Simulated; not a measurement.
# ZnBr2, r2SCAN: a self-consistent calculation at fixed positions

Program: an electronic-structure code (development build), plane waves with its own PAW datasets. The cell matches entry 9009135 of the Crystallography Open Database, at 0.978 times its volume per atom.

## Input

Lengths are in Å, energies in eV and positions fractional. Keys for the starting density, mixing and convergence are left out.

```yaml
crystal:
  lattice:
    - [3.891257, 0.0, 0.0]
    - [-1.945628, 3.369928, 0.0]
    - [0.0, -2.246615, 6.197551]
  atoms:
    - { symbol: Zn, position: [0.0, 0.0, 0.0] }
    - { symbol: Br, position: [0.25, 0.5, 0.75] }
    - { symbol: Br, position: [0.75, 0.5, 0.25] }
kpoints:
  mp_grid: { grid: [5, 6, 3], shift: [0.0, 0.5, 0.0] }
magnetization:
  spin_polarized: false
scf:
  occupations: { method: fermi_dirac, width: 0.0355 }
  lower_state_search: "off"
hamiltonian:
  pseudopotentials: { kind: paw }
  xc: r2scan
basis:
  ecutwfc: 500
```

## Result

- Free energy: -8914.1513 eV per cell, -2971.3838 eV per atom (its zero depends on the PAW datasets)
- Energy extrapolated to zero smearing: -8914.1513 eV per cell
- Valence electrons: 26
- k-points at the start of the run: 45
- Spin: not polarised

Electrons near each atom are the smooth valence density's integral over a sphere (radii in Å: Zn 1.40, Br 1.40). The spheres may overlap, only waves up to 11 Å⁻¹ are summed, and the values aren't ionic charges.

| Atom | Electrons |
|---|---|
| Zn 1 | 10.82 |
| Br 2 | 6.07 |
| Br 3 | 6.07 |

Long-wave Fourier components of the smooth valence density, as its integral over the cell times exp(-iG·r), in electrons:

| h k l | d, Å | Re | Im |
|---|---|---|---|
| 0 0 1 | 6.198 | 10.7 | 0.00 |
| 1 -1 0 | 3.316 | 8.75 | 0.00 |
| 0 1 -1 | 3.316 | 8.75 | 0.00 |
| 1 0 0 | 3.316 | 8.75 | 0.00 |
| 1 0 -1 | 3.168 | 2.28 | 0.00 |
| 1 -1 1 | 3.168 | 2.28 | 0.00 |
| 0 1 0 | 3.168 | 2.28 | 0.00 |
| 0 0 2 | 3.099 | 2.47 | 0.00 |
| 1 -1 -1 | 2.728 | 12.6 | 0.00 |
| 0 1 -2 | 2.728 | 12.6 | 0.00 |
| 1 0 1 | 2.728 | 12.6 | 0.00 |
| 0 1 1 | 2.497 | 7.45 | 0.00 |
| 1 0 -2 | 2.497 | 7.45 | 0.00 |
| 1 -1 2 | 2.497 | 7.45 | 0.00 |

This state isn't known to be the ground state.
